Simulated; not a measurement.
# SrCd2Sb2, a composed functional: a self-consistent calculation at fixed positions

Program: an electronic-structure code (development build), plane waves with its own PAW datasets. The cell is strained, with displaced atoms. It was generated, and needn't be a real material.

## Input

Lengths are in Å, energies in eV and positions fractional. Keys for the starting density, mixing and convergence are left out.

```yaml
crystal:
  lattice:
    - [2.411741, 4.108925, 0.038397]
    - [-2.424039, 4.116025, 0.044638]
    - [-0.010367, 0.079632, 8.185514]
  atoms:
    - { symbol: Sr, position: [0.013215, 0.027996, 0.988817] }
    - { symbol: Cd, position: [0.300997, 0.340334, 0.618826] }
    - { symbol: Cd, position: [0.71291, 0.609305, 0.360121] }
    - { symbol: Sb, position: [0.331513, 0.334039, 0.20125] }
    - { symbol: Sb, position: [0.697851, 0.628599, 0.756491] }
kpoints:
  mp_grid: { grid: [3, 3, 1], shift: [0, 0, 0] }
magnetization:
  spin_polarized: false
scf:
  occupations: { method: fermi_dirac, width: 0.0721 }
hamiltonian:
  pseudopotentials: { kind: paw }
  xc:
    exchange: pbe
    correlation: pbe
    exx: { coeff: 0.295, omega: 0.101 }
basis:
  ecutwfc: 420
```

## Result

The hybrid ran on the mesh above. Its free energy and density were then corrected to a 4×4×3 mesh, by adding the change that a PBE run showed between the two meshes.

- Free energy: -33046.4896 eV per cell, -6609.2979 eV per atom (its zero depends on the PAW datasets)
- Valence electrons: 80
- k-points at the start of the run: 5
- Spin: not polarised

Electrons near each atom are the smooth valence density's integral over a sphere (radii in Å: Sr 1.40, Cd 1.40, Sb 1.40). The spheres may overlap, only waves up to 11 Å⁻¹ are summed, and the values aren't ionic charges.

| Atom | Electrons |
|---|---|
| Sr 1 | 8.02 |
| Cd 2 | 18.60 |
| Cd 3 | 18.56 |
| Sb 4 | 13.16 |
| Sb 5 | 13.17 |

Long-wave Fourier components of the smooth valence density, as its integral over the cell times exp(-iG·r), in electrons:

| h k l | d, Å | Re | Im |
|---|---|---|---|
| 0 0 1 | 8.184 | -12.3 | -0.48 |
| 0 1 0 | 4.174 | -28.1 | -6.03 |
| 1 0 0 | 4.163 | -11.5 | 0.70 |
| 1 1 0 | 4.112 | -21.7 | -3.81 |
| 0 0 2 | 4.092 | -15.8 | -4.86 |
| 0 1 1 | 3.737 | 17.3 | 1.51 |
| 1 0 1 | 3.723 | 12.3 | -0.30 |
| 1 1 1 | 3.704 | 14.3 | 0.16 |
| 0 1 -1 | 3.700 | 17.0 | -1.86 |
| 1 0 -1 | 3.699 | 7.07 | -3.03 |
| 1 1 -1 | 3.645 | 15.4 | 1.70 |
| 0 1 2 | 2.940 | -8.77 | -3.65 |
| 1 0 2 | 2.930 | -19.2 | -1.75 |
| 1 1 2 | 2.930 | 39.4 | 8.90 |

This state isn't known to be the ground state.
